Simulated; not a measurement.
# As2Hf2S2, r2SCAN: a self-consistent calculation at fixed positions

Program: an electronic-structure code (development build), plane waves with its own PAW datasets. The cell is a slab in vacuum. It was generated, and needn't be a real material.

## Input

Lengths are in Å, energies in eV and positions fractional. Keys for the starting density, mixing and convergence are left out.

```yaml
crystal:
  lattice:
    - [8.019058, 0.0, 0.0]
    - [-0.008323, 3.632933, 0.0]
    - [0.0, 0.0, 18.91704311]
  atoms:
    - { symbol: As, position: [0.988783, 0.977734, 0.45593875] }
    - { symbol: As, position: [0.008625, 0.485927, 0.55066974] }
    - { symbol: Hf, position: [0.258921, 0.972491, 0.5506032] }
    - { symbol: Hf, position: [0.726067, 0.498531, 0.44933027] }
    - { symbol: S, position: [0.605364, 0.01764, 0.54690425] }
    - { symbol: S, position: [0.385898, 0.473066, 0.45359847] }
kpoints:
  mp_grid: { grid: [3, 5, 1], shift: [0.5, 0.5, 0.0] }
magnetization:
  spin_polarized: false
scf:
  occupations: { method: gaussian, width: 0.1156 }
  lower_state_search: "off"
hamiltonian:
  pseudopotentials: { kind: paw }
  xc: r2scan
efield:
  axis: 3
  dipole_correction: true
basis:
  ecutwfc: 500
```

## Result

- Free energy: -43007.7418 eV per cell, -7167.9570 eV per atom (its zero depends on the PAW datasets)
- Energy extrapolated to zero smearing: -43007.7194 eV per cell
- Valence electrons: 94
- k-points at the start of the run: 8
- Spin: not polarised

Electrons near each atom are the smooth valence density's integral over a sphere (radii in Å: As 1.40, Hf 1.40, S 1.32). The spheres may overlap, only waves up to 11 Å⁻¹ are summed, and the values aren't ionic charges.

| Atom | Electrons |
|---|---|
| As 1 | 14.14 |
| As 2 | 14.17 |
| Hf 3 | 23.78 |
| Hf 4 | 23.72 |
| S 5 | 5.22 |
| S 6 | 5.23 |

Long-wave Fourier components of the smooth valence density, as its integral over the cell times exp(-iG·r), in electrons:

| h k l | d, Å | Re | Im |
|---|---|---|---|
| 0 0 1 | 18.917 | -88.3 | 0.59 |
| 0 0 2 | 9.459 | 72.7 | -1.00 |
| 1 0 0 | 8.019 | 14.8 | -0.24 |
| 1 0 1 | 7.383 | -0.93 | 1.42 |
| 1 0 -1 | 7.383 | -27.1 | -0.97 |
| 0 0 3 | 6.306 | -50.3 | 1.08 |
| 1 0 2 | 6.117 | -12.3 | -2.28 |
| 1 0 -2 | 6.117 | 36.1 | 1.93 |
| 1 0 3 | 4.957 | 23.2 | 2.64 |
| 1 0 -3 | 4.957 | -40.7 | -2.44 |
| 0 0 4 | 4.729 | 25.5 | -0.80 |
| 1 0 4 | 4.074 | -30.5 | -2.45 |
| 1 0 -4 | 4.074 | 40.5 | 2.42 |
| 2 0 0 | 4.010 | -14.4 | -3.27 |

This state isn't known to be the ground state.
